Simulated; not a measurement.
# TeTh, r2SCAN: a self-consistent calculation at fixed positions

Program: an electronic-structure code (development build), plane waves with its own PAW datasets. The cell is a known structure type with other elements put in, at an estimated volume, with no exact symmetry. It was generated, and needn't be a real material.

## Input

Lengths are in Å, energies in eV and positions fractional. Keys for the starting density, mixing and convergence are left out.

```yaml
crystal:
  lattice:
    - [-0.00265576, 3.1405956, 3.18729915]
    - [3.16216593, 0.0493775, 3.1352659]
    - [3.17266269, 3.0990591, 0.03888175]
  atoms:
    - { symbol: Te, position: [0.487887, 0.500338, 0.483158] }
    - { symbol: Th, position: [0.986412, 0.990011, 0.014718] }
kpoints:
  mp_grid: { grid: [5, 5, 5], shift: [0.0, 0.5, 0.5] }
magnetization:
  spin_polarized: false
scf:
  occupations: { method: fermi_dirac }
  lower_state_search: "off"
hamiltonian:
  pseudopotentials: { kind: paw }
  xc: r2scan
basis:
  ecutwfc: 500
```

## Result

- Free energy: -20241.6808 eV per cell, -10120.8404 eV per atom (its zero depends on the PAW datasets)
- Energy extrapolated to zero smearing: -20241.6630 eV per cell
- Valence electrons: 28
- k-points at the start of the run: 63
- Spin: not polarised

Electrons near each atom are the smooth valence density's integral over a sphere (radii in Å: Te 1.40, Th 1.40). The spheres may overlap, only waves up to 11 Å⁻¹ are summed, and the values aren't ionic charges.

| Atom | Electrons |
|---|---|
| Te 1 | 14.38 |
| Th 2 | 8.55 |

Long-wave Fourier components of the smooth valence density, as its integral over the cell times exp(-iG·r), in electrons:

| h k l | d, Å | Re | Im |
|---|---|---|---|
| 1 0 0 | 3.657 | -5.63 | -0.38 |
| 1 1 1 | 3.653 | -5.47 | -1.68 |
| 0 0 1 | 3.592 | -5.61 | -1.65 |
| 0 1 0 | 3.576 | -5.67 | 0.35 |
| 0 1 1 | 3.169 | 13.9 | 0.88 |
| 1 1 0 | 3.141 | 13.8 | 1.33 |
| 1 0 1 | 3.094 | 13.4 | 1.70 |
| 2 1 1 | 2.237 | 8.36 | 1.99 |
| 1 0 -1 | 2.235 | 8.60 | 0.09 |
| 1 2 1 | 2.226 | 8.45 | 1.42 |
| 1 1 2 | 2.217 | 8.21 | 1.87 |
| 1 -1 0 | 2.211 | 8.43 | 0.57 |
| 0 1 -1 | 2.173 | 8.13 | -0.49 |
| 1 -1 -1 | 1.911 | -4.74 | 0.23 |

This state isn't known to be the ground state.
